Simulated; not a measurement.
# Co2F4, HSE06: a self-consistent calculation at fixed positions

Program: an electronic-structure code (development build), plane waves with its own PAW datasets. The cell matches entry 9009073 of the Crystallography Open Database, at 1.026 times its volume per atom.

## Input

Lengths are in Å, energies in eV and positions fractional. Keys for the starting density, mixing and convergence are left out.

```yaml
crystal:
  lattice:
    - [4.735892, 0.0, 0.0]
    - [0.0, 4.735892, 0.0]
    - [0.0, 0.0, 3.207225]
  atoms:
    - { symbol: Co, position: [0.0, 0.0, 0.0], spin: 3.0 }
    - { symbol: Co, position: [0.5, 0.5, 0.5], spin: 3.0 }
    - { symbol: F, position: [0.306, 0.306, 0.0] }
    - { symbol: F, position: [0.194, 0.806, 0.5] }
    - { symbol: F, position: [0.694, 0.694, 0.0] }
    - { symbol: F, position: [0.806, 0.194, 0.5] }
kpoints:
  mp_grid: { grid: [2, 2, 3], shift: [0, 0, 0] }
magnetization:
  spin_polarized: true
scf:
  occupations: { method: cold, width: 0.1468 }
  lower_state_search: full
hamiltonian:
  pseudopotentials: { kind: paw }
  xc: hse06
basis:
  ecutwfc: 420
```

## Result

The hybrid ran on the mesh above. Its free energy and density were then corrected to a 4×4×6 mesh, by adding the change that a PBE run showed between the two meshes.

- Free energy: -13484.5733 eV per cell, -2247.4289 eV per atom (its zero depends on the PAW datasets)
- Valence electrons: 62
- Spin: collinear
- Total spin moment of the cell: about 0.0 μB

Electrons near each atom are the smooth valence density's integral over a sphere (radii in Å: Co 1.39, F 0.96). The spheres may overlap, only waves up to 11 Å⁻¹ are summed, and the values aren't ionic charges. The spin moments are the program's own, from other spheres that don't overlap.

| Atom | Electrons | Spin moment, μB |
|---|---|---|
| Co 1 | 16.32 | -2.66 |
| Co 2 | 16.32 | 2.66 |
| F 3 | 6.79 | 0.02 |
| F 4 | 6.79 | -0.02 |
| F 5 | 6.79 | 0.02 |
| F 6 | 6.79 | -0.02 |

Long-wave Fourier components of the smooth valence density, as its integral over the cell times exp(-iG·r), in electrons:

| h k l | d, Å | Re | Im |
|---|---|---|---|
| 1 1 0 | 3.349 | 28.7 | 0.00 |
| 1 -1 0 | 3.349 | 28.7 | 0.00 |
| 0 1 1 | 2.656 | 16.2 | 0.00 |
| 0 1 -1 | 2.656 | 16.2 | 0.00 |
| 1 0 1 | 2.656 | 16.2 | 0.00 |
| 1 0 -1 | 2.656 | 16.2 | 0.00 |
| 0 2 0 | 2.368 | 7.50 | 0.00 |
| 2 0 0 | 2.368 | 7.50 | 0.00 |
| 1 1 1 | 2.316 | -16.3 | 0.00 |
| 1 1 -1 | 2.316 | -16.3 | 0.00 |
| 1 -1 1 | 2.316 | 16.3 | 0.00 |
| 1 -1 -1 | 2.316 | 16.3 | 0.00 |
| 1 2 0 | 2.118 | 10.3 | 0.00 |
| 1 -2 0 | 2.118 | -10.3 | 0.00 |

This state isn't known to be the ground state. A hybrid can settle in a wrong state on a partly filled d or f shell, so these values are doubtful.
